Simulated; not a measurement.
# Ir2Nb4O6, r2SCAN: a self-consistent calculation at fixed positions

Program: an electronic-structure code (development build), plane waves with its own PAW datasets. The cell is a known structure type with other elements put in, at an estimated volume. It was generated, and needn't be a real material.

## Input

Lengths are in Å, energies in eV and positions fractional. Keys for the starting density, mixing and convergence are left out.

```yaml
crystal:
  lattice:
    - [4.533683, 0.0, 0.0]
    - [-2.266841, 3.926288, 0.0]
    - [0.0, 0.0, 6.938926]
  atoms:
    - { symbol: Ir, position: [0.0, 0.0, 0.0] }
    - { symbol: Ir, position: [0.0, 0.0, 0.5] }
    - { symbol: Nb, position: [0.66667, 0.33333, 0.55235] }
    - { symbol: Nb, position: [0.33334, 0.66667, 0.05235] }
    - { symbol: Nb, position: [0.66667, 0.33333, 0.94765] }
    - { symbol: Nb, position: [0.33333, 0.66666, 0.44765] }
    - { symbol: O, position: [0.3178, 0.1589, 0.25] }
    - { symbol: O, position: [0.1589, 0.3178, 0.75] }
    - { symbol: O, position: [0.8411, 0.1589, 0.25] }
    - { symbol: O, position: [0.6822, 0.8411, 0.75] }
    - { symbol: O, position: [0.8411, 0.6822, 0.25] }
    - { symbol: O, position: [0.1589, 0.8411, 0.75] }
kpoints:
  mp_grid: { grid: [5, 5, 3], shift: [0.0, 0.0, 0.0] }
magnetization:
  spin_polarized: false
scf:
  occupations: { method: tetrahedron }
  lower_state_search: "off"
hamiltonian:
  pseudopotentials: { kind: paw }
  xc: r2scan
basis:
  ecutwfc: 500
```

## Result

- Free energy: -45545.2844 eV per cell, -3795.4404 eV per atom (its zero depends on the PAW datasets)
- Valence electrons: 122
- k-points at the start of the run: 10
- Spin: not polarised

Electrons near each atom are the smooth valence density's integral over a sphere (radii in Å: Ir 1.40, Nb 1.40, O 0.95). The spheres may overlap, only waves up to 11 Å⁻¹ are summed, and the values aren't ionic charges.

| Atom | Electrons |
|---|---|
| Ir 1 | 16.62 |
| Ir 2 | 16.62 |
| Nb 3 | 11.66 |
| Nb 4 | 11.66 |
| Nb 5 | 11.66 |
| Nb 6 | 11.66 |
| O 7 | 5.68 |
| O 8 | 5.68 |
| O 9 | 5.68 |
| O 10 | 5.68 |
| O 11 | 5.68 |
| O 12 | 5.68 |

Long-wave Fourier components of the smooth valence density, as its integral over the cell times exp(-iG·r), in electrons:

| h k l | d, Å | Re | Im |
|---|---|---|---|
| 0 1 0 | 3.926 | 13.7 | 0.00 |
| 1 0 0 | 3.926 | 13.7 | 0.00 |
| 1 -1 0 | 3.926 | 13.7 | 0.00 |
| 0 0 2 | 3.470 | 19.0 | 0.00 |
| 0 1 1 | 3.417 | 1.28 | 0.00 |
| 0 1 -1 | 3.417 | -1.28 | 0.00 |
| 1 0 1 | 3.417 | -1.28 | 0.00 |
| 1 0 -1 | 3.417 | 1.28 | 0.00 |
| 1 -1 1 | 3.417 | 1.28 | 0.00 |
| 1 -1 -1 | 3.417 | -1.28 | 0.00 |
| 0 1 2 | 2.600 | 2.66 | 0.00 |
| 0 1 -2 | 2.600 | 2.66 | 0.00 |
| 1 0 2 | 2.600 | 2.66 | 0.00 |
| 1 0 -2 | 2.600 | 2.66 | 0.00 |

This state isn't known to be the ground state.
